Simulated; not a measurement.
# Li4Se2, a composed functional: a self-consistent calculation at fixed positions

Program: an electronic-structure code (development build), plane waves with its own PAW datasets. The cell is a known structure type with other elements put in, at an estimated volume, with no exact symmetry. It was generated, and needn't be a real material.

## Input

Lengths are in Å, energies in eV and positions fractional. Keys for the starting density, mixing and convergence are left out.

```yaml
crystal:
  lattice:
    - [-5.84039304, 2.9734899, 2.89187748]
    - [2.92247788, 0.0145052, 2.881935]
    - [2.8905418, 2.86773818, 0.04644229]
  atoms:
    - { symbol: Li, position: [0.131509, 0.332353, 0.437087] }
    - { symbol: Li, position: [0.639291, 0.956548, 0.870403] }
    - { symbol: Li, position: [0.374455, 0.089858, 0.156137] }
    - { symbol: Li, position: [0.85053, 0.572376, 0.698999] }
    - { symbol: Se, position: [0.013726, 0.031837, 0.97578] }
    - { symbol: Se, position: [0.495234, 0.427792, 0.559768] }
kpoints:
  mp_grid: { grid: [3, 5, 5], shift: [0.0, 0.5, 0.5] }
magnetization:
  spin_polarized: false
scf:
  occupations: { method: fermi_dirac }
  lower_state_search: "off"
hamiltonian:
  pseudopotentials: { kind: paw }
  xc: { exchange: rpbe, correlation: pbe }
basis:
  ecutwfc: 420
```

## Result

- Free energy: -11778.2610 eV per cell, -1963.0435 eV per atom (its zero depends on the PAW datasets)
- Energy extrapolated to zero smearing: -11778.2610 eV per cell
- Valence electrons: 44
- k-points at the start of the run: 38
- Spin: not polarised

Electrons near each atom are the smooth valence density's integral over a sphere (radii in Å: Li 1.40, Se 1.40). The spheres may overlap, only waves up to 11 Å⁻¹ are summed, and the values aren't ionic charges.

| Atom | Electrons |
|---|---|
| Li 1 | 3.16 |
| Li 2 | 3.20 |
| Li 3 | 3.03 |
| Li 4 | 2.96 |
| Se 5 | 15.24 |
| Se 6 | 15.28 |

Long-wave Fourier components of the smooth valence density, as its integral over the cell times exp(-iG·r), in electrons:

| h k l | d, Å | Re | Im |
|---|---|---|---|
| 1 0 0 | 6.757 | -0.23 | -1.39 |
| 1 -1 -1 | 3.506 | -0.90 | -0.04 |
| 0 1 0 | 3.457 | 1.80 | -9.09 |
| 0 0 1 | 3.444 | 0.70 | 7.18 |
| 2 0 0 | 3.379 | 22.4 | -1.39 |
| 0 1 1 | 3.358 | 24.5 | 0.15 |
| 1 -1 0 | 3.334 | 21.3 | -3.71 |
| 1 0 -1 | 3.286 | 23.1 | 2.09 |
| 2 -1 -1 | 2.913 | 14.4 | -2.93 |
| 1 0 1 | 2.890 | 13.7 | -1.14 |
| 1 1 0 | 2.872 | 13.0 | 1.32 |
| 1 1 1 | 2.674 | -0.37 | -1.76 |
| 2 -1 0 | 2.673 | 1.90 | 3.58 |
| 2 0 -1 | 2.628 | 0.00 | -5.83 |

This state isn't known to be the ground state.
